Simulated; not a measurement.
# BaDy2CoO5, PBE: a self-consistent calculation at fixed positions

Program: an electronic-structure code (development build), plane waves with its own PAW datasets. The cell is strained, with displaced atoms. It was generated, and needn't be a real material.

## Input

Lengths are in Å, energies in eV and positions fractional. Keys for the starting density, mixing and convergence are left out.

```yaml
crystal:
  lattice:
    - [-0.001722, 5.66555, -0.075456]
    - [3.714815, -0.001115, -0.002804]
    - [1.860846, 2.90714, -5.71053]
  atoms:
    - { symbol: Ba, position: [0.9646, 0.007858, 0.016252] }
    - { symbol: Dy, position: [0.680631, 0.206434, 0.612694] }
    - { symbol: Dy, position: [0.328495, 0.79359, 0.390825] }
    - { symbol: Co, position: [0.45396, 0.454766, 0.000648] }
    - { symbol: O, position: [0.494679, 0.935107, 0.027134] }
    - { symbol: O, position: [0.103049, 0.315135, 0.298178] }
    - { symbol: O, position: [0.5755, 0.346148, 0.306765] }
    - { symbol: O, position: [0.875832, 0.650072, 0.724008] }
    - { symbol: O, position: [0.395715, 0.65906, 0.708748] }
kpoints:
  mp_grid: { grid: [4, 5, 3], shift: [0.5, 0.0, 0.5] }
magnetization:
  spin_polarized: false
scf:
  occupations: { method: fermi_dirac }
  lower_state_search: "off"
hamiltonian:
  pseudopotentials: { kind: paw }
  xc: pbe
basis:
  ecutwfc: 420
```

## Result

- Free energy: -35125.4961 eV per cell, -3902.8329 eV per atom (its zero depends on the PAW datasets)
- Energy extrapolated to zero smearing: -35124.7582 eV per cell
- Valence electrons: 97
- k-points at the start of the run: 30
- Spin: not polarised

Electrons near each atom are the smooth valence density's integral over a sphere (radii in Å: Ba 1.40, Dy 1.40, Co 1.39, O 0.95). The spheres may overlap, only waves up to 11 Å⁻¹ are summed, and the values aren't ionic charges.

| Atom | Electrons |
|---|---|
| Ba 1 | 7.43 |
| Dy 2 | 18.06 |
| Dy 3 | 18.24 |
| Co 4 | 17.28 |
| O 5 | 5.81 |
| O 6 | 5.64 |
| O 7 | 5.69 |
| O 8 | 5.60 |
| O 9 | 5.67 |

Long-wave Fourier components of the smooth valence density, as the integral over the cell of the density times exp(-iG·r), in electrons:

| h k l | d, Å | Re | Im |
|---|---|---|---|
| 0 0 1 | 5.670 | -4.26 | -1.09 |
| 1 0 1 | 5.122 | -21.5 | -1.97 |
| 1 0 0 | 5.014 | -29.1 | -2.86 |
| 0 1 1 | 3.532 | -5.63 | -3.29 |
| 0 1 0 | 3.529 | -6.73 | -2.52 |
| 1 0 2 | 3.183 | 8.17 | -2.97 |
| 1 -1 0 | 3.107 | -11.6 | 3.36 |
| 1 0 -1 | 3.106 | 12.6 | -3.62 |
| 1 1 1 | 3.105 | -16.1 | 6.84 |
| 0 0 2 | 2.835 | 8.74 | -0.49 |
| 2 0 1 | 2.832 | 23.7 | 3.86 |
| 1 1 2 | 2.742 | 27.6 | 5.48 |
| 1 -1 1 | 2.740 | 31.4 | 0.54 |
| 1 -1 -1 | 2.710 | 24.7 | 2.73 |

This state isn't known to be the ground state. Spin polarisation was switched off, and a magnetic state may lie much lower.
